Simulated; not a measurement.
# Mg2Pd4, PBE with spin-orbit coupling: a self-consistent calculation at fixed positions

Program: an electronic-structure code (development build), plane waves with its own PAW datasets. The cell is a known structure type with other elements put in, at an estimated volume. It was generated, and needn't be a real material.

## Input

Lengths are in Å, energies in eV and positions fractional. Keys for the starting density, mixing and convergence are left out.

```yaml
crystal:
  lattice:
    - [5.33624441, 0.0, 0.0]
    - [0.0, 5.33624441, 0.0]
    - [0.0, 0.0, 3.5332824]
  atoms:
    - { symbol: Mg, position: [0.0, 0.0, 0.0] }
    - { symbol: Mg, position: [0.5, 0.5, 0.5] }
    - { symbol: Pd, position: [0.3051, 0.3051, 0.0], spin: 1, spin_axis: [0.0, 0.0, 1.0] }
    - { symbol: Pd, position: [0.1949, 0.8051, 0.5], spin: 1, spin_axis: [0.0, 0.0, 1.0] }
    - { symbol: Pd, position: [0.6949, 0.6949, 0.0], spin: 1, spin_axis: [0.0, 0.0, 1.0] }
    - { symbol: Pd, position: [0.8051, 0.1949, 0.5], spin: 1, spin_axis: [0.0, 0.0, 1.0] }
kpoints:
  mp_grid: { grid: [4, 4, 5], shift: [0.0, 0.0, 0.5] }
magnetization:
  noncollinear: true
  spin_orbit: true
scf:
  occupations: { method: fermi_dirac }
hamiltonian:
  pseudopotentials: { kind: paw_fr }
  xc: pbe
basis:
  ecutwfc: 420
```

## Result

- Free energy: -31744.1791 eV per cell, -5290.6965 eV per atom (its zero depends on the PAW datasets)
- Energy extrapolated to zero smearing: -31744.1473 eV per cell
- Valence electrons: 92
- k-points at the start of the run: 18
- Spin: spinor wavefunctions, with every site's spin moment under 0.01 μB

Electrons near each atom are the smooth valence density's integral over a sphere (radii in Å: Mg 1.40, Pd 1.40). The spheres may overlap, only waves up to 11 Å⁻¹ are summed, and the values aren't ionic charges.

| Atom | Electrons |
|---|---|
| Mg 1 | 10.30 |
| Mg 2 | 10.30 |
| Pd 3 | 17.32 |
| Pd 4 | 17.32 |
| Pd 5 | 17.32 |
| Pd 6 | 17.32 |

Long-wave Fourier components of the smooth valence density, as its integral over the cell times exp(-iG·r), in electrons:

| h k l | d, Å | Re | Im |
|---|---|---|---|
| 1 1 0 | 3.773 | 21.9 | 0.00 |
| 1 -1 0 | 3.773 | 21.9 | 0.00 |
| 0 1 1 | 2.946 | -1.54 | 0.00 |
| 0 1 -1 | 2.946 | -1.54 | 0.00 |
| 1 0 1 | 2.946 | -1.54 | 0.00 |
| 1 0 -1 | 2.946 | -1.54 | 0.00 |
| 0 2 0 | 2.668 | -18.9 | 0.00 |
| 2 0 0 | 2.668 | -18.9 | 0.00 |
| 1 1 1 | 2.579 | -36.0 | 0.00 |
| 1 1 -1 | 2.579 | -36.0 | 0.00 |
| 1 -1 1 | 2.579 | 36.0 | 0.00 |
| 1 -1 -1 | 2.579 | 36.0 | 0.00 |
| 1 2 0 | 2.386 | 22.5 | 0.00 |
| 1 -2 0 | 2.386 | -22.5 | 0.00 |

This state isn't known to be the ground state.
